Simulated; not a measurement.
# BeTe, PBEsol: a self-consistent calculation at fixed positions

Program: an electronic-structure code (development build), plane waves with its own PAW datasets. The cell matches entry 9008838 of the Crystallography Open Database, at 0.982 times its volume per atom.

## Input

Lengths are in Å, energies in eV and positions fractional. Keys for the starting density, mixing and convergence are left out.

```yaml
crystal:
  lattice:
    - [0.0, 2.753602, 2.753602]
    - [2.753602, 0.0, 2.753602]
    - [2.753602, 2.753602, 0.0]
  atoms:
    - { symbol: Be, position: [0.0, 0.0, 0.0] }
    - { symbol: Te, position: [0.25, 0.25, 0.25] }
kpoints:
  mp_grid: { grid: [6, 6, 6], shift: [0.0, 0.0, 0.0] }
magnetization:
  spin_polarized: false
scf:
  occupations: { method: fermi_dirac }
hamiltonian:
  pseudopotentials: { kind: paw }
  xc: pbesol
basis:
  ecutwfc: 420
```

## Result

- Free energy: -6992.5346 eV per cell, -3496.2673 eV per atom (its zero depends on the PAW datasets)
- Energy extrapolated to zero smearing: -6992.5346 eV per cell
- Valence electrons: 18
- k-points at the start of the run: 16
- Spin: not polarised

Electrons near each atom are the smooth valence density's integral over a sphere (radii in Å: Be 1.31, Te 1.40). The spheres may overlap, only waves up to 11 Å⁻¹ are summed, and the values aren't ionic charges.

| Atom | Electrons |
|---|---|
| Be 1 | 2.08 |
| Te 2 | 14.34 |

Long-wave Fourier components of the smooth valence density, as its integral over the cell times exp(-iG·r), in electrons:

| h k l | d, Å | Re | Im |
|---|---|---|---|
| 0 0 1 | 3.180 | 0.67 | -9.89 |
| 0 1 0 | 3.180 | 0.67 | -9.89 |
| 1 0 0 | 3.180 | 0.67 | -9.89 |
| 1 1 1 | 3.180 | 0.67 | 9.89 |
| 0 1 1 | 2.754 | -8.27 | 0.00 |
| 1 0 1 | 2.754 | -8.27 | 0.00 |
| 1 1 0 | 2.754 | -8.27 | 0.00 |
| 0 1 -1 | 1.947 | 5.77 | 0.00 |
| 1 0 -1 | 1.947 | 5.77 | 0.00 |
| 1 1 2 | 1.947 | 5.77 | 0.00 |
| 1 2 1 | 1.947 | 5.77 | 0.00 |
| 1 -1 0 | 1.947 | 5.77 | 0.00 |
| 2 1 1 | 1.947 | 5.77 | 0.00 |
| 0 1 2 | 1.661 | -0.10 | 4.49 |

This state isn't known to be the ground state.
